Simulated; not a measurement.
# VF6Cs2Tl, r2SCAN: a self-consistent calculation at fixed positions

Program: an electronic-structure code (development build), plane waves with its own PAW datasets. The cell is strained, with displaced atoms. It was generated, and needn't be a real material.

## Input

Lengths are in Å, energies in eV and positions fractional. Keys for the starting density, mixing and convergence are left out.

```yaml
crystal:
  lattice:
    - [-0.046492, 4.568374, 4.553328]
    - [4.511187, -0.021938, 4.528773]
    - [4.538429, 4.571061, -0.049179]
  atoms:
    - { symbol: V, position: [0.969383, 0.031178, 0.0039] }
    - { symbol: F, position: [0.813458, 0.204674, 0.203935] }
    - { symbol: F, position: [0.188205, 0.77791, 0.230393] }
    - { symbol: F, position: [0.242879, 0.790117, 0.765016] }
    - { symbol: F, position: [0.81585, 0.195511, 0.752447] }
    - { symbol: F, position: [0.241549, 0.222438, 0.729197] }
    - { symbol: F, position: [0.789409, 0.772448, 0.219292] }
    - { symbol: Cs, position: [0.239193, 0.27203, 0.228002] }
    - { symbol: Cs, position: [0.753578, 0.74744, 0.766182] }
    - { symbol: Tl, position: [0.486872, 0.470678, 0.501169] }
kpoints:
  mp_grid: { grid: [4, 4, 4], shift: [0.5, 0.5, 0.0] }
magnetization:
  spin_polarized: false
scf:
  occupations: { method: fermi_dirac }
  lower_state_search: "off"
hamiltonian:
  pseudopotentials: { kind: paw }
  xc: r2scan
basis:
  ecutwfc: 500
```

## Result

- Free energy: -30615.5054 eV per cell, -3061.5505 eV per atom (its zero depends on the PAW datasets)
- Energy extrapolated to zero smearing: -30615.3522 eV per cell
- Valence electrons: 86
- k-points at the start of the run: 32
- Spin: not polarised

Electrons near each atom are the smooth valence density's integral over a sphere (radii in Å: V 1.40, F 0.96, Cs 1.40, Tl 1.40). The spheres may overlap, only waves up to 11 Å⁻¹ are summed, and the values aren't ionic charges.

| Atom | Electrons |
|---|---|
| V 1 | 13.00 |
| F 2 | 6.81 |
| F 3 | 6.72 |
| F 4 | 6.70 |
| F 5 | 6.74 |
| F 6 | 6.73 |
| F 7 | 6.71 |
| Cs 8 | 6.69 |
| Cs 9 | 6.69 |
| Tl 10 | 11.23 |

Long-wave Fourier components of the smooth valence density, as its integral over the cell times exp(-iG·r), in electrons:

| h k l | d, Å | Re | Im |
|---|---|---|---|
| 0 0 1 | 5.301 | 5.70 | 0.24 |
| 1 0 0 | 5.297 | 10.8 | 0.32 |
| 0 1 0 | 5.259 | 8.43 | -3.30 |
| 1 1 1 | 5.226 | 9.21 | -2.31 |
| 1 0 1 | 4.581 | 23.1 | 1.29 |
| 1 1 0 | 4.565 | 21.8 | 2.68 |
| 0 1 1 | 4.548 | 22.4 | 2.65 |
| 1 0 -1 | 3.248 | 12.6 | 7.53 |
| 0 1 -1 | 3.242 | 11.9 | -0.20 |
| 1 -1 0 | 3.234 | 14.7 | 4.52 |
| 2 1 1 | 3.225 | 13.6 | 0.26 |
| 1 1 2 | 3.220 | 12.1 | 1.78 |
| 1 2 1 | 3.196 | 12.6 | 2.58 |
| 1 1 -1 | 2.768 | -1.90 | -1.04 |

This state isn't known to be the ground state.
